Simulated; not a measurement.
# LuF6Cl, a composed functional: a self-consistent calculation at fixed positions

Program: an electronic-structure code (development build), plane waves with its own PAW datasets. The cell is a known structure type with other elements put in, then strained and with its atoms displaced. It was generated, and needn't be a real material.

## Input

Lengths are in Å, energies in eV and positions fractional. Keys for the starting density, mixing and convergence are left out.

```yaml
crystal:
  lattice:
    - [5.503587, -0.121832, -0.042769]
    - [-2.857303, 4.850201, 0.078462]
    - [0.033536, -3.136137, 4.895847]
  atoms:
    - { symbol: Lu, position: [0.997766, 0.007265, 0.00481] }
    - { symbol: F, position: [0.244877, 0.894962, 0.755093] }
    - { symbol: F, position: [0.862382, 0.106842, 0.747624] }
    - { symbol: F, position: [0.654903, 0.514346, 0.763628] }
    - { symbol: F, position: [0.764331, 0.1039, 0.252616] }
    - { symbol: F, position: [0.147628, 0.899167, 0.23946] }
    - { symbol: F, position: [0.355325, 0.490309, 0.235718] }
    - { symbol: Cl, position: [0.496206, 0.004197, 0.502568] }
kpoints:
  mp_grid: { grid: [4, 5, 4], shift: [0.0, 0.0, 0.0] }
magnetization:
  spin_polarized: false
scf:
  occupations: { method: fermi_dirac }
  lower_state_search: "off"
hamiltonian:
  pseudopotentials: { kind: paw }
  xc:
    exchange: { pbe: { weight: 1.0, kappa: 0.724, mu: 0.1147 } }
    correlation: pbe
basis:
  ecutwfc: 420
```

## Result

- Free energy: -20424.7402 eV per cell, -2553.0925 eV per atom (its zero depends on the PAW datasets)
- Energy extrapolated to zero smearing: -20424.6275 eV per cell
- Valence electrons: 74
- k-points at the start of the run: 42
- Spin: not polarised

Electrons near each atom are the smooth valence density's integral over a sphere (radii in Å: Lu 1.40, F 0.96, Cl 1.28). The spheres may overlap, only waves up to 11 Å⁻¹ are summed, and the values aren't ionic charges.

| Atom | Electrons |
|---|---|
| Lu 1 | 23.49 |
| F 2 | 6.62 |
| F 3 | 6.62 |
| F 4 | 6.64 |
| F 5 | 6.65 |
| F 6 | 6.63 |
| F 7 | 6.65 |
| Cl 8 | 5.75 |

Long-wave Fourier components of the smooth valence density, as its integral over the cell times exp(-iG·r), in electrons:

| h k l | d, Å | Re | Im |
|---|---|---|---|
| 0 0 1 | 4.933 | 17.5 | -0.55 |
| 1 -1 0 | 4.652 | 17.2 | 1.09 |
| 0 1 -1 | 4.522 | 16.0 | 0.39 |
| 1 0 0 | 4.461 | 16.9 | 0.14 |
| 0 1 0 | 4.061 | 31.1 | -0.98 |
| 1 -1 1 | 4.018 | 31.8 | -0.35 |
| 1 0 -1 | 3.957 | 30.5 | 0.07 |
| 1 -1 -1 | 2.979 | 14.3 | 1.40 |
| 1 0 1 | 2.901 | 13.1 | -0.60 |
| 0 1 -2 | 2.895 | 13.4 | 0.53 |
| 1 -2 1 | 2.813 | 5.88 | 0.83 |
| 2 -1 0 | 2.750 | 4.74 | 2.19 |
| 1 1 -1 | 2.708 | 5.73 | 0.19 |
| 0 1 1 | 2.543 | 11.7 | -0.82 |

This state isn't known to be the ground state.
